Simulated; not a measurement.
# Sr2MnTaO6, PBE +U: a self-consistent calculation at fixed positions

Program: an electronic-structure code (development build), plane waves with its own PAW datasets. The cell is a known structure type with other elements put in, at an estimated volume. It was generated, and needn't be a real material.

## Input

Lengths are in Å, energies in eV and positions fractional. Keys for the starting density, mixing and convergence are left out.

```yaml
crystal:
  lattice:
    - [0.0, 5.483551, 0.0]
    - [5.483551, 0.0, 0.0]
    - [2.741776, 2.741776, -3.88242]
  atoms:
    - { symbol: Sr, position: [0.75, 0.25, 0.5] }
    - { symbol: Sr, position: [0.25, 0.75, 0.5] }
    - { symbol: Mn, position: [0.0, 0.0, 0.0], spin: 4.5 }
    - { symbol: Ta, position: [0.5, 0.5, 0.0] }
    - { symbol: O, position: [0.2499, 0.2499, 0.5002] }
    - { symbol: O, position: [0.7501, 0.7501, 0.4998] }
    - { symbol: O, position: [0.2327, 0.2671, 0.0] }
    - { symbol: O, position: [0.2671, 0.7673, 0.0] }
    - { symbol: O, position: [0.7673, 0.7329, 0.0] }
    - { symbol: O, position: [0.7329, 0.2327, 0.0] }
kpoints:
  mp_grid: { grid: [4, 4, 5], shift: [0.0, 0.0, 0.5] }
magnetization:
  spin_polarized: true
  magnetic_field: -43.29
scf:
  occupations: { method: fermi_dirac, width: 0.0337 }
hamiltonian:
  pseudopotentials: { kind: paw }
  xc: pbe
  hubbard:
    projectors: all-electron-ortho-atomic
    sites:
      - { species: Mn, l: d, u_eff: 1.62 }
      - { species: O, l: p, u_eff: 6.86 }
basis:
  ecutwfc: 420
```

## Result

- Free energy: -24320.8281 eV per cell, -2432.0828 eV per atom (its zero depends on the PAW datasets)
- Energy extrapolated to zero smearing: -24320.8229 eV per cell
- Valence electrons: 84
- k-points at the start of the run: 42
- Spin: collinear
- Total spin moment of the cell: about -4.0 μB

Electrons near each atom are the smooth valence density's integral over a sphere (radii in Å: Sr 1.40, Mn 1.40, Ta 1.40, O 0.95). The spheres may overlap, only waves up to 11 Å⁻¹ are summed, and the values aren't ionic charges. The spin moments are the program's own, from other spheres that don't overlap.

| Atom | Electrons | Spin moment, μB |
|---|---|---|
| Sr 1 | 8.05 | 0.00 |
| Sr 2 | 8.05 | 0.00 |
| Mn 3 | 15.36 | -3.34 |
| Ta 4 | 12.18 | -0.03 |
| O 5 | 5.89 | -0.01 |
| O 6 | 5.89 | -0.01 |
| O 7 | 5.89 | -0.01 |
| O 8 | 5.89 | -0.02 |
| O 9 | 5.89 | -0.01 |
| O 10 | 5.89 | -0.02 |

Long-wave Fourier components of the smooth valence density, as its integral over the cell times exp(-iG·r), in electrons:

| h k l | d, Å | Re | Im |
|---|---|---|---|
| 0 1 0 | 4.479 | 3.29 | 0.00 |
| 1 0 0 | 4.479 | 3.29 | 0.00 |
| 0 1 1 | 4.479 | 3.29 | 0.00 |
| 1 0 1 | 4.479 | 3.29 | 0.00 |
| 0 0 1 | 3.882 | 18.1 | 0.00 |
| 1 1 1 | 3.877 | 17.8 | 0.00 |
| 1 -1 0 | 3.877 | 17.8 | 0.00 |
| 1 1 0 | 2.744 | 14.8 | 0.00 |
| 1 -1 1 | 2.744 | 14.7 | 0.00 |
| 1 -1 -1 | 2.744 | 14.7 | 0.00 |
| 1 1 2 | 2.744 | 14.8 | 0.00 |
| 0 2 1 | 2.742 | 15.3 | 0.00 |
| 2 0 1 | 2.742 | 15.3 | 0.00 |
| 0 1 2 | 2.341 | 4.01 | 0.00 |

This state isn't known to be the ground state.
